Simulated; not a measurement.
# YSiO6Ba2, PBEsol: a self-consistent calculation at fixed positions

Program: an electronic-structure code (development build), plane waves with its own PAW datasets. The cell is a known structure type with other elements put in, at an estimated volume. It was generated, and needn't be a real material.

## Input

Lengths are in Å, energies in eV and positions fractional. Keys for the starting density, mixing and convergence are left out.

```yaml
crystal:
  lattice:
    - [0.0, 4.061735, 4.061735]
    - [4.061735, 0.0, 4.061735]
    - [4.061735, 4.061735, 0.0]
  atoms:
    - { symbol: "Y", position: [0.5, 0.5, 0.5] }
    - { symbol: Si, position: [0.0, 0.0, 0.0] }
    - { symbol: O, position: [0.765, 0.235, 0.235] }
    - { symbol: O, position: [0.235, 0.765, 0.235] }
    - { symbol: O, position: [0.235, 0.765, 0.765] }
    - { symbol: O, position: [0.765, 0.235, 0.765] }
    - { symbol: O, position: [0.235, 0.235, 0.765] }
    - { symbol: O, position: [0.765, 0.765, 0.235] }
    - { symbol: Ba, position: [0.25, 0.25, 0.25] }
    - { symbol: Ba, position: [0.75, 0.75, 0.75] }
kpoints:
  mp_grid: { grid: [4, 4, 4], shift: [0.0, 0.0, 0.0] }
magnetization:
  spin_polarized: false
scf:
  occupations: { method: fermi_dirac }
  lower_state_search: "off"
hamiltonian:
  pseudopotentials: { kind: paw }
  xc: pbesol
basis:
  ecutwfc: 420
```

## Result

- Free energy: -19520.1754 eV per cell, -1952.0175 eV per atom (its zero depends on the PAW datasets)
- Energy extrapolated to zero smearing: -19520.0802 eV per cell
- Valence electrons: 71
- k-points at the start of the run: 8
- Spin: not polarised

Electrons near each atom are the smooth valence density's integral over a sphere (radii in Å: Y 1.40, Si 1.40, O 0.95, Ba 1.40). The spheres may overlap, only waves up to 11 Å⁻¹ are summed, and the values aren't ionic charges.

| Atom | Electrons |
|---|---|
| Y 1 | 9.48 |
| Si 2 | 4.72 |
| O 3 | 5.67 |
| O 4 | 5.67 |
| O 5 | 5.67 |
| O 6 | 5.67 |
| O 7 | 5.67 |
| O 8 | 5.67 |
| Ba 9 | 7.41 |
| Ba 10 | 7.41 |

Long-wave Fourier components of the smooth valence density, as its integral over the cell times exp(-iG·r), in electrons:

| h k l | d, Å | Re | Im |
|---|---|---|---|
| 0 0 1 | 4.690 | -2.56 | 0.00 |
| 0 1 0 | 4.690 | -2.56 | 0.00 |
| 1 0 0 | 4.690 | -2.56 | 0.00 |
| 1 1 1 | 4.690 | -2.56 | 0.00 |
| 0 1 1 | 4.062 | 8.67 | 0.00 |
| 1 0 1 | 4.062 | 8.67 | 0.00 |
| 1 1 0 | 4.062 | 8.67 | 0.00 |
| 0 1 -1 | 2.872 | 3.68 | 0.00 |
| 1 0 -1 | 2.872 | 3.68 | 0.00 |
| 1 1 2 | 2.872 | 3.68 | 0.00 |
| 1 2 1 | 2.872 | 3.68 | 0.00 |
| 1 -1 0 | 2.872 | 3.68 | 0.00 |
| 2 1 1 | 2.872 | 3.68 | 0.00 |
| 1 1 -1 | 2.449 | -4.40 | 0.00 |

This state isn't known to be the ground state.
